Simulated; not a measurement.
# TmSi2Co2, r2SCAN: a self-consistent calculation at fixed positions

Program: an electronic-structure code (development build), plane waves with its own PAW datasets. The cell is a known structure type with other elements put in, then strained and with its atoms displaced. It was generated, and needn't be a real material.

## Input

Lengths are in Å, energies in eV and positions fractional. Keys for the starting density, mixing and convergence are left out.

```yaml
crystal:
  lattice:
    - [-0.015521, 3.951973, -0.036349]
    - [4.054331, -0.015521, 0.010294]
    - [2.006493, 2.01382, -5.008796]
  atoms:
    - { symbol: Tm, position: [0.986739, 0.992716, 0.001618] }
    - { symbol: Si, position: [0.370718, 0.39286, 0.233677] }
    - { symbol: Si, position: [0.619702, 0.636613, 0.750758] }
    - { symbol: Co, position: [0.725221, 0.249605, 0.51149] }
    - { symbol: Co, position: [0.262507, 0.750886, 0.502905] }
kpoints:
  mp_grid: { grid: [5, 5, 4], shift: [0.5, 0.0, 0.0] }
magnetization:
  spin_polarized: false
scf:
  occupations: { method: fermi_dirac, width: 0.0196 }
  lower_state_search: standard
hamiltonian:
  pseudopotentials: { kind: paw }
  xc: r2scan
basis:
  ecutwfc: 500
```

## Result

- Free energy: -24465.7642 eV per cell, -4893.1528 eV per atom (its zero depends on the PAW datasets)
- Energy extrapolated to zero smearing: -24465.7524 eV per cell
- Valence electrons: 65
- k-points at the start of the run: 51
- Spin: not polarised

Electrons near each atom are the smooth valence density's integral over a sphere (radii in Å: Tm 1.40, Si 1.40, Co 1.39). The spheres may overlap, only waves up to 11 Å⁻¹ are summed, and the values aren't ionic charges.

| Atom | Electrons |
|---|---|
| Tm 1 | 20.80 |
| Si 2 | 3.56 |
| Si 3 | 3.72 |
| Co 4 | 16.78 |
| Co 5 | 16.79 |

Long-wave Fourier components of the smooth valence density, as its integral over the cell times exp(-iG·r), in electrons:

| h k l | d, Å | Re | Im |
|---|---|---|---|
| 0 0 1 | 4.995 | -10.4 | 1.19 |
| 0 1 0 | 3.763 | 15.2 | 1.07 |
| 0 1 1 | 3.750 | 15.7 | 0.72 |
| 1 0 1 | 3.698 | 17.4 | 1.06 |
| 1 0 0 | 3.652 | 11.7 | 1.26 |
| 1 -1 0 | 2.841 | -7.34 | -0.17 |
| 1 1 1 | 2.819 | -7.51 | 1.98 |
| 0 1 -1 | 2.580 | 14.4 | 0.66 |
| 1 0 2 | 2.570 | 13.5 | 1.08 |
| 0 1 2 | 2.567 | 13.9 | 0.47 |
| 1 0 -1 | 2.524 | 18.0 | 1.58 |
| 0 0 2 | 2.498 | 35.3 | -2.45 |
| 1 -1 1 | 2.487 | 36.5 | 0.27 |
| 1 1 2 | 2.465 | 36.2 | 0.31 |

This state isn't known to be the ground state.
